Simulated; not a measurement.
# Nd2Bi2, PBE: a self-consistent calculation at fixed positions

Program: an electronic-structure code (development build), plane waves with its own PAW datasets. The cell matches entry 9008686 of the Crystallography Open Database, at 0.985 times its volume per atom.

## Input

Lengths are in Å, energies in eV and positions fractional. Keys for the starting density, mixing and convergence are left out.

```yaml
crystal:
  lattice:
    - [3.19575396, 3.19575396, 6.39150791]
    - [6.39150791, 3.19575396, 3.19575396]
    - [3.19575396, 6.39150791, 3.19575396]
  atoms:
    - { symbol: Nd, position: [0.0, 0.0, 0.0], spin: 3.0 }
    - { symbol: Nd, position: [0.5, 0.5, 0.5], spin: -3.0 }
    - { symbol: Bi, position: [0.25, 0.25, 0.25] }
    - { symbol: Bi, position: [0.75, 0.75, 0.75] }
kpoints:
  mp_grid: { grid: [5, 5, 5], shift: [0.5, 0.5, 0.5] }
magnetization:
  spin_polarized: true
scf:
  occupations: { method: fermi_dirac }
hamiltonian:
  pseudopotentials: { kind: paw }
  xc: pbe
basis:
  ecutwfc: 420
```

## Result

- Free energy: -39458.6184 eV per cell, -9864.6546 eV per atom (its zero depends on the PAW datasets)
- Energy extrapolated to zero smearing: -39458.5302 eV per cell
- Valence electrons: 58
- k-points at the start of the run: 63 (the crystal's symmetry wasn't imposed)
- Spin: collinear
- Total spin moment of the cell: about 0.0 μB

Electrons near each atom are the smooth valence density's integral over a sphere (radii in Å: Nd 1.40, Bi 1.40). The spheres may overlap, only waves up to 11 Å⁻¹ are summed, and the values aren't ionic charges. The spin moments are the program's own, from other spheres that don't overlap.

| Atom | Electrons | Spin moment, μB |
|---|---|---|
| Nd 1 | 11.54 | 3.27 |
| Nd 2 | 11.54 | -3.27 |
| Bi 3 | 13.08 | 0.00 |
| Bi 4 | 13.08 | 0.00 |

Long-wave Fourier components of the smooth valence density, as its integral over the cell times exp(-iG·r), in electrons:

| h k l | d, Å | Re | Im |
|---|---|---|---|
| 2 2 2 | 3.690 | -2.98 | 0.00 |
| 1 1 0 | 3.690 | -2.99 | 0.00 |
| 0 1 1 | 3.690 | -2.99 | 0.00 |
| 1 0 1 | 3.690 | -2.99 | 0.00 |
| 1 2 1 | 3.196 | 31.0 | 0.00 |
| 2 1 1 | 3.196 | 31.0 | 0.00 |
| 1 1 2 | 3.196 | 31.0 | 0.00 |
| 3 3 2 | 2.260 | 19.2 | 0.00 |
| 2 3 3 | 2.260 | 19.2 | 0.00 |
| 3 2 3 | 2.260 | 19.2 | 0.00 |
| 0 1 -1 | 2.260 | 19.2 | 0.00 |
| 1 0 -1 | 2.260 | 19.2 | 0.00 |
| 1 -1 0 | 2.260 | 19.2 | 0.00 |
| 3 4 3 | 1.927 | -2.06 | 0.00 |

This state isn't known to be the ground state. An open f shell has many self-consistent states, and a run often ends in a higher one.
